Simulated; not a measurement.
# ErAg6, LDA: a self-consistent calculation at fixed positions

Program: an electronic-structure code (development build), plane waves with its own PAW datasets. The cell is a known structure type with other elements put in, at an estimated volume. It was generated, and needn't be a real material.

## Input

Lengths are in Å, energies in eV and positions fractional. Keys for the starting density, mixing and convergence are left out.

```yaml
crystal:
  lattice:
    - [5.37145905, 0.0, 0.0]
    - [0.0, 5.37145905, 0.0]
    - [0.0, 0.0, 5.37145905]
  atoms:
    - { symbol: Er, position: [0.0, 0.0, 0.0] }
    - { symbol: Ag, position: [0.5, 0.5, 0.207] }
    - { symbol: Ag, position: [0.5, 0.5, 0.793] }
    - { symbol: Ag, position: [0.207, 0.5, 0.5] }
    - { symbol: Ag, position: [0.793, 0.5, 0.5] }
    - { symbol: Ag, position: [0.5, 0.207, 0.5] }
    - { symbol: Ag, position: [0.5, 0.793, 0.5] }
kpoints:
  mp_grid: { grid: [4, 4, 4], shift: [0.5, 0.5, 0.5] }
magnetization:
  spin_polarized: false
scf:
  occupations: { method: fermi_dirac }
  lower_state_search: "off"
hamiltonian:
  pseudopotentials: { kind: paw }
  xc: lda
basis:
  ecutwfc: 420
```

## Result

- Free energy: -56592.7813 eV per cell, -8084.6830 eV per atom (its zero depends on the PAW datasets)
- Energy extrapolated to zero smearing: -56592.4395 eV per cell
- Valence electrons: 136
- k-points at the start of the run: 4
- Spin: not polarised

Electrons near each atom are the smooth valence density's integral over a sphere (radii in Å: Er 1.40, Ag 1.40). The spheres may overlap, only waves up to 11 Å⁻¹ are summed, and the values aren't ionic charges.

| Atom | Electrons |
|---|---|
| Er 1 | 19.78 |
| Ag 2 | 19.42 |
| Ag 3 | 19.42 |
| Ag 4 | 19.42 |
| Ag 5 | 19.42 |
| Ag 6 | 19.42 |
| Ag 7 | 19.42 |

Long-wave Fourier components of the smooth valence density, as its integral over the cell times exp(-iG·r), in electrons:

| h k l | d, Å | Re | Im |
|---|---|---|---|
| 0 0 1 | 5.372 | -38.6 | 0.00 |
| 0 1 0 | 5.372 | -38.6 | 0.00 |
| 1 0 0 | 5.372 | -38.6 | 0.00 |
| 0 1 1 | 3.798 | 30.0 | 0.00 |
| 0 1 -1 | 3.798 | 30.0 | 0.00 |
| 1 0 1 | 3.798 | 30.0 | 0.00 |
| 1 0 -1 | 3.798 | 30.0 | 0.00 |
| 1 1 0 | 3.798 | 30.0 | 0.00 |
| 1 -1 0 | 3.798 | 30.0 | 0.00 |
| 1 1 1 | 3.101 | 35.4 | 0.00 |
| 1 1 -1 | 3.101 | 35.4 | 0.00 |
| 1 -1 1 | 3.101 | 35.4 | 0.00 |
| 1 -1 -1 | 3.101 | 35.4 | 0.00 |
| 0 0 2 | 2.686 | 39.9 | 0.00 |

This state isn't known to be the ground state.
